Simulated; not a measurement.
# S2Mg2, PBE: a self-consistent calculation at fixed positions

Program: an electronic-structure code (development build), plane waves with its own PAW datasets. The cell is strained, with displaced atoms. It was generated, and needn't be a real material.

## Input

Lengths are in Å, energies in eV and positions fractional. Keys for the starting density, mixing and convergence are left out.

```yaml
crystal:
  lattice:
    - [-5.309786, 2.750599, 2.583126]
    - [2.623746, -0.056937, 2.577768]
    - [2.581809, 2.619433, -0.015001]
  atoms:
    - { symbol: S, position: [0.245314, 0.75843, 0.730885] }
    - { symbol: S, position: [0.754468, 0.243815, 0.250045] }
    - { symbol: Mg, position: [0.005227, 0.043647, 0.989196] }
    - { symbol: Mg, position: [0.497946, 0.477368, 0.496808] }
kpoints:
  mp_grid: { grid: [3, 6, 6], shift: [0.0, 0.0, 0.0] }
magnetization:
  spin_polarized: false
scf:
  occupations: { method: fermi_dirac }
  lower_state_search: "off"
hamiltonian:
  pseudopotentials: { kind: paw }
  xc: pbe
basis:
  ecutwfc: 420
```

## Result

- Free energy: -5657.4032 eV per cell, -1414.3508 eV per atom (its zero depends on the PAW datasets)
- Energy extrapolated to zero smearing: -5657.4032 eV per cell
- Valence electrons: 32
- k-points at the start of the run: 56
- Spin: not polarised

Electrons near each atom are the smooth valence density's integral over a sphere (radii in Å: S 1.32, Mg 1.40). The spheres may overlap, only waves up to 11 Å⁻¹ are summed, and the values aren't ionic charges.

| Atom | Electrons |
|---|---|
| S 1 | 5.46 |
| S 2 | 5.44 |
| Mg 3 | 8.98 |
| Mg 4 | 8.92 |

Long-wave Fourier components of the smooth valence density, as its integral over the cell times exp(-iG·r), in electrons:

| h k l | d, Å | Re | Im |
|---|---|---|---|
| 1 0 0 | 6.126 | 0.29 | -0.39 |
| 0 0 1 | 3.178 | -0.37 | 0.33 |
| 0 1 0 | 3.141 | 0.09 | -2.98 |
| 1 -1 -1 | 3.132 | -0.11 | 2.33 |
| 1 -1 0 | 3.070 | 8.35 | 0.75 |
| 2 0 0 | 3.063 | 8.61 | -0.30 |
| 1 0 -1 | 3.007 | 8.68 | -0.44 |
| 0 1 1 | 2.984 | 8.51 | -0.61 |
| 1 0 1 | 2.665 | 17.6 | 0.71 |
| 2 -1 -1 | 2.628 | 17.2 | -0.18 |
| 1 1 0 | 2.583 | 16.7 | -1.00 |
| 2 -1 0 | 2.468 | -0.47 | 2.12 |
| 2 0 -1 | 2.388 | -0.04 | -0.89 |
| 1 1 1 | 2.384 | -0.22 | -2.64 |

This state isn't known to be the ground state.
